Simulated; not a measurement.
# SrNiCl6, PBE: a self-consistent calculation at fixed positions

Program: an electronic-structure code (development build), plane waves with its own PAW datasets. The cell is a known structure type with other elements put in, then strained and with its atoms displaced. It was generated, and needn't be a real material.

## Input

Lengths are in Å, energies in eV and positions fractional. Keys for the starting density, mixing and convergence are left out.

```yaml
crystal:
  lattice:
    - [4.311458, 2.471312, 2.817374]
    - [-4.347379, 2.542773, 2.808866]
    - [0.043926, -5.030431, 2.828165]
  atoms:
    - { symbol: Sr, position: [0.516691, 0.546781, 0.518592] }
    - { symbol: Ni, position: [0.979904, 0.024426, 0.014448] }
    - { symbol: Cl, position: [0.229501, 0.893767, 0.269328] }
    - { symbol: Cl, position: [0.297446, 0.283674, 0.913237] }
    - { symbol: Cl, position: [0.93716, 0.272186, 0.266369] }
    - { symbol: Cl, position: [0.698508, 0.105179, 0.704195] }
    - { symbol: Cl, position: [0.080309, 0.759957, 0.806744] }
    - { symbol: Cl, position: [0.738354, 0.755405, 0.037597] }
kpoints:
  mp_grid: { grid: [3, 3, 3], shift: [0.5, 0.0, 0.5] }
magnetization:
  spin_polarized: false
scf:
  occupations: { method: fermi_dirac }
  lower_state_search: "off"
hamiltonian:
  pseudopotentials: { kind: paw }
  xc: pbe
basis:
  ecutwfc: 420
```

## Result

- Free energy: -15866.7051 eV per cell, -1983.3381 eV per atom (its zero depends on the PAW datasets)
- Energy extrapolated to zero smearing: -15866.6419 eV per cell
- Valence electrons: 70
- k-points at the start of the run: 14
- Spin: not polarised

Electrons near each atom are the smooth valence density's integral over a sphere (radii in Å: Sr 1.40, Ni 1.38, Cl 1.28). The spheres may overlap, only waves up to 11 Å⁻¹ are summed, and the values aren't ionic charges.

| Atom | Electrons |
|---|---|
| Sr 1 | 7.86 |
| Ni 2 | 18.96 |
| Cl 3 | 6.21 |
| Cl 4 | 6.17 |
| Cl 5 | 6.44 |
| Cl 6 | 6.17 |
| Cl 7 | 6.40 |
| Cl 8 | 6.44 |

Long-wave Fourier components of the smooth valence density, as its integral over the cell times exp(-iG·r), in electrons:

| h k l | d, Å | Re | Im |
|---|---|---|---|
| 0 0 1 | 5.637 | 18.5 | 0.53 |
| 0 1 0 | 5.626 | 16.7 | -0.24 |
| 1 0 0 | 5.591 | 15.9 | 2.22 |
| 0 1 -1 | 4.377 | 19.2 | 1.06 |
| 1 -1 0 | 4.329 | 19.4 | 3.82 |
| 1 0 -1 | 4.315 | 22.7 | 5.69 |
| 1 0 1 | 3.695 | 18.3 | -4.67 |
| 1 1 0 | 3.681 | 19.5 | -0.06 |
| 0 1 1 | 3.678 | 17.3 | -2.47 |
| 1 -1 1 | 3.456 | 18.6 | 1.06 |
| 1 1 -1 | 3.437 | 16.7 | 6.35 |
| 1 -1 -1 | 3.411 | 14.7 | 1.33 |
| 0 0 2 | 2.818 | 9.87 | -0.28 |
| 1 1 1 | 2.818 | -7.83 | 1.31 |

This state isn't known to be the ground state.
